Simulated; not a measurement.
# PtAs2, PBE: a self-consistent calculation at fixed positions

Program: an electronic-structure code (development build), plane waves with its own PAW datasets. The system is an isolated atom, molecule or cluster in a periodic box.

## Input

Lengths are in Å, energies in eV and positions fractional. Keys for the starting density, mixing and convergence are left out.

```yaml
crystal:
  lattice:
    - [13.184298, 0.0, 0.0]
    - [0.0, 13.184298, 0.0]
    - [0.0, 0.0, 13.184298]
  atoms:
    - { symbol: Pt, position: [0.5, 0.5, 0.5] }
    - { symbol: As, position: [0.368088277, 0.368088277, 0.579976053] }
    - { symbol: As, position: [0.631911723, 0.631911723, 0.579976053] }
kpoints:
  mp_grid: { grid: [1, 1, 1], shift: [0.0, 0.0, 0.0] }
magnetization:
  spin_polarized: false
scf:
  occupations: { method: gaussian, width: 0.0825 }
  lower_state_search: "off"
hamiltonian:
  pseudopotentials: { kind: paw }
  xc: pbe
basis:
  ecutwfc: 420
```

## Result

- Free energy: -22227.8643 eV per cell, -7409.2881 eV per atom (its zero depends on the PAW datasets)
- Energy extrapolated to zero smearing: -22227.8284 eV per cell
- Valence electrons: 48
- k-points at the start of the run: 1
- Spin: not polarised

Electrons near each atom are the smooth valence density's integral over a sphere (radii in Å: Pt 1.40, As 1.40). The spheres may overlap, only waves up to 11 Å⁻¹ are summed, and the values aren't ionic charges.

| Atom | Electrons |
|---|---|
| Pt 1 | 16.54 |
| As 2 | 13.51 |
| As 3 | 13.51 |

Long-wave Fourier components of the smooth valence density, as its integral over the cell times exp(-iG·r), in electrons:

| h k l | d, Å | Re | Im |
|---|---|---|---|
| 0 0 1 | 13.184 | -43.1 | 14.1 |
| 0 1 0 | 13.184 | -37.3 | 0.00 |
| 1 0 0 | 13.184 | -37.3 | 0.00 |
| 0 1 1 | 9.323 | 33.9 | -9.27 |
| 0 1 -1 | 9.323 | 33.9 | 9.27 |
| 1 0 1 | 9.323 | 33.9 | -9.27 |
| 1 0 -1 | 9.323 | 33.9 | 9.27 |
| 1 1 0 | 9.323 | 14.7 | 0.00 |
| 1 -1 0 | 9.323 | 45.3 | 0.00 |
| 1 1 1 | 7.612 | -14.6 | -1.11 |
| 1 1 -1 | 7.612 | -14.6 | 1.11 |
| 1 -1 1 | 7.612 | -40.7 | 13.4 |
| 1 -1 -1 | 7.612 | -40.7 | -13.4 |
| 0 0 2 | 6.592 | 30.5 | -22.8 |

This state isn't known to be the ground state.
